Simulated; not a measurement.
# H2Er, r2SCAN: a self-consistent calculation at fixed positions

Program: an electronic-structure code (development build), plane waves with its own PAW datasets. The cell is a known structure type with other elements put in, at an estimated volume. It was generated, and needn't be a real material.

## Input

Lengths are in Å, energies in eV and positions fractional. Keys for the starting density, mixing and convergence are left out.

```yaml
crystal:
  lattice:
    - [-1.784679, 1.784679, 2.384975]
    - [1.784679, -1.784679, 2.384975]
    - [1.784679, 1.784679, -2.384975]
  atoms:
    - { symbol: H, position: [0.75, 0.25, 0.5] }
    - { symbol: H, position: [0.25, 0.75, 0.5] }
    - { symbol: Er, position: [0.0, 0.0, 0.0] }
kpoints:
  mp_grid: { grid: [6, 6, 7], shift: [0.5, 0.5, 0.0] }
magnetization:
  spin_polarized: false
scf:
  occupations: { method: fermi_dirac }
  lower_state_search: standard
hamiltonian:
  pseudopotentials: { kind: paw }
  xc: r2scan
basis:
  ecutwfc: 500
```

## Result

- Free energy: -12130.5691 eV per cell, -4043.5230 eV per atom (its zero depends on the PAW datasets)
- Energy extrapolated to zero smearing: -12130.3958 eV per cell
- Valence electrons: 24
- k-points at the start of the run: 126 (the crystal's symmetry wasn't imposed)
- Spin: not polarised

Electrons near each atom are the smooth valence density's integral over a sphere (radii in Å: H 0.66, Er 1.40). The spheres may overlap, only waves up to 11 Å⁻¹ are summed, and the values aren't ionic charges.

| Atom | Electrons |
|---|---|
| H 1 | 0.74 |
| H 2 | 0.74 |
| Er 3 | 20.14 |

Long-wave Fourier components of the smooth valence density, as the integral over the cell of the density times exp(-iG·r), in electrons:

| h k l | d, Å | Re | Im |
|---|---|---|---|
| 0 1 0 | 2.858 | 14.1 | 0.00 |
| 0 1 -1 | 2.858 | 14.1 | 0.00 |
| 1 0 0 | 2.858 | 14.1 | 0.00 |
| 1 0 -1 | 2.858 | 14.1 | 0.00 |
| 0 0 1 | 2.524 | 11.5 | 0.00 |
| 1 -1 0 | 2.524 | 11.5 | 0.00 |
| 1 1 -1 | 2.385 | 10.9 | 0.00 |
| 1 -1 1 | 1.785 | 9.73 | 0.00 |
| 1 -1 -1 | 1.785 | 9.74 | 0.00 |
| 0 2 -1 | 1.734 | 9.32 | 0.00 |
| 1 1 0 | 1.734 | 9.32 | 0.00 |
| 1 1 -2 | 1.734 | 9.32 | 0.00 |
| 2 0 -1 | 1.734 | 9.32 | 0.00 |
| 0 1 -2 | 1.514 | 6.77 | 0.00 |

This state isn't known to be the ground state. Spin polarisation was switched off, and a magnetic state may lie much lower.
